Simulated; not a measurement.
# P2PbCl6, PBE: a self-consistent calculation at fixed positions

Program: an electronic-structure code (development build), plane waves with its own PAW datasets. The cell is a known structure type with other elements put in, at an estimated volume. It was generated, and needn't be a real material.

## Input

Lengths are in Å, energies in eV and positions fractional. Keys for the starting density, mixing and convergence are left out.

```yaml
crystal:
  lattice:
    - [0.0, 4.907452, 4.907452]
    - [4.907452, 0.0, 4.907452]
    - [4.907452, 4.907452, 0.0]
  atoms:
    - { symbol: P, position: [0.25, 0.25, 0.25] }
    - { symbol: P, position: [0.75, 0.75, 0.75] }
    - { symbol: Pb, position: [0.0, 0.0, 0.0] }
    - { symbol: Cl, position: [0.7669, 0.2331, 0.2331] }
    - { symbol: Cl, position: [0.2331, 0.7669, 0.2331] }
    - { symbol: Cl, position: [0.2331, 0.7669, 0.7669] }
    - { symbol: Cl, position: [0.7669, 0.2331, 0.7669] }
    - { symbol: Cl, position: [0.2331, 0.2331, 0.7669] }
    - { symbol: Cl, position: [0.7669, 0.7669, 0.2331] }
kpoints:
  mp_grid: { grid: [3, 3, 3], shift: [0.0, 0.0, 0.0] }
magnetization:
  spin_polarized: false
scf:
  occupations: { method: fermi_dirac }
  lower_state_search: "off"
hamiltonian:
  pseudopotentials: { kind: paw }
  xc: pbe
basis:
  ecutwfc: 420
```

## Result

- Free energy: -19888.0041 eV per cell, -2209.7782 eV per atom (its zero depends on the PAW datasets)
- Energy extrapolated to zero smearing: -19887.8186 eV per cell
- Valence electrons: 66
- k-points at the start of the run: 4
- Spin: not polarised

Electrons near each atom are the smooth valence density's integral over a sphere (radii in Å: P 1.39, Pb 1.40, Cl 1.28). The spheres may overlap, only waves up to 11 Å⁻¹ are summed, and the values aren't ionic charges.

| Atom | Electrons |
|---|---|
| P 1 | 3.52 |
| P 2 | 3.52 |
| Pb 3 | 12.75 |
| Cl 4 | 6.26 |
| Cl 5 | 6.26 |
| Cl 6 | 6.26 |
| Cl 7 | 6.26 |
| Cl 8 | 6.26 |
| Cl 9 | 6.26 |

Long-wave Fourier components of the smooth valence density, as its integral over the cell times exp(-iG·r), in electrons:

| h k l | d, Å | Re | Im |
|---|---|---|---|
| 0 0 1 | 5.667 | 14.9 | 0.00 |
| 0 1 0 | 5.667 | 14.9 | 0.00 |
| 1 0 0 | 5.667 | 14.9 | 0.00 |
| 1 1 1 | 5.667 | 14.9 | 0.00 |
| 0 1 1 | 4.907 | 15.3 | 0.00 |
| 1 0 1 | 4.907 | 15.3 | 0.00 |
| 1 1 0 | 4.907 | 15.3 | 0.00 |
| 0 1 -1 | 3.470 | 4.54 | 0.00 |
| 1 0 -1 | 3.470 | 4.54 | 0.00 |
| 1 1 2 | 3.470 | 4.54 | 0.00 |
| 1 2 1 | 3.470 | 4.54 | 0.00 |
| 1 -1 0 | 3.470 | 4.54 | 0.00 |
| 2 1 1 | 3.470 | 4.54 | 0.00 |
| 0 1 2 | 2.959 | 6.61 | 0.00 |

This state isn't known to be the ground state.
